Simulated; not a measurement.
# Si2Pt2Ho, r2SCAN: a self-consistent calculation at fixed positions

Program: an electronic-structure code (development build), plane waves with its own PAW datasets. The cell is a known structure type with other elements put in, at an estimated volume. It was generated, and needn't be a real material.

## Input

Lengths are in Å, energies in eV and positions fractional. Keys for the starting density, mixing and convergence are left out.

```yaml
crystal:
  lattice:
    - [0.0, 4.099197, 0.0]
    - [4.099197, 0.0, 0.0]
    - [2.049599, 2.049599, -4.817732]
  atoms:
    - { symbol: Si, position: [0.375, 0.375, 0.25] }
    - { symbol: Si, position: [0.625, 0.625, 0.75] }
    - { symbol: Pt, position: [0.75, 0.25, 0.5] }
    - { symbol: Pt, position: [0.25, 0.75, 0.5] }
    - { symbol: Ho, position: [0.0, 0.0, 0.0] }
kpoints:
  mp_grid: { grid: [5, 5, 4], shift: [0.5, 0.5, 0.5] }
magnetization:
  spin_polarized: false
scf:
  occupations: { method: gaussian, width: 0.2447 }
  lower_state_search: standard
hamiltonian:
  pseudopotentials: { kind: paw }
  xc: r2scan
basis:
  ecutwfc: 500
```

## Result

- Free energy: -37684.7543 eV per cell, -7536.9509 eV per atom (its zero depends on the PAW datasets)
- Energy extrapolated to zero smearing: -37684.5497 eV per cell
- Valence electrons: 65
- k-points at the start of the run: 50 (the crystal's symmetry wasn't imposed)
- Spin: not polarised

Electrons near each atom are the smooth valence density's integral over a sphere (radii in Å: Si 1.40, Pt 1.40, Ho 1.40). The spheres may overlap, only waves up to 11 Å⁻¹ are summed, and the values aren't ionic charges.

| Atom | Electrons |
|---|---|
| Si 1 | 4.09 |
| Si 2 | 4.09 |
| Pt 3 | 17.46 |
| Pt 4 | 17.46 |
| Ho 5 | 18.94 |

Long-wave Fourier components of the smooth valence density, as its integral over the cell times exp(-iG·r), in electrons:

| h k l | d, Å | Re | Im |
|---|---|---|---|
| 0 0 1 | 4.818 | -12.0 | 0.00 |
| 0 1 1 | 3.772 | 13.0 | 0.00 |
| 1 0 1 | 3.772 | 13.0 | 0.00 |
| 0 1 0 | 3.772 | 13.0 | 0.00 |
| 1 0 0 | 3.772 | 13.0 | 0.00 |
| 1 -1 0 | 2.899 | -5.99 | 0.00 |
| 1 1 1 | 2.899 | -5.99 | 0.00 |
| 0 1 2 | 2.528 | 12.7 | 0.00 |
| 1 0 2 | 2.528 | 12.7 | 0.00 |
| 0 1 -1 | 2.528 | 12.7 | 0.00 |
| 1 0 -1 | 2.528 | 12.7 | 0.00 |
| 1 1 2 | 2.484 | 29.4 | 0.00 |
| 1 -1 1 | 2.484 | 29.4 | 0.00 |
| 1 -1 -1 | 2.484 | 29.4 | 0.00 |

This state isn't known to be the ground state.
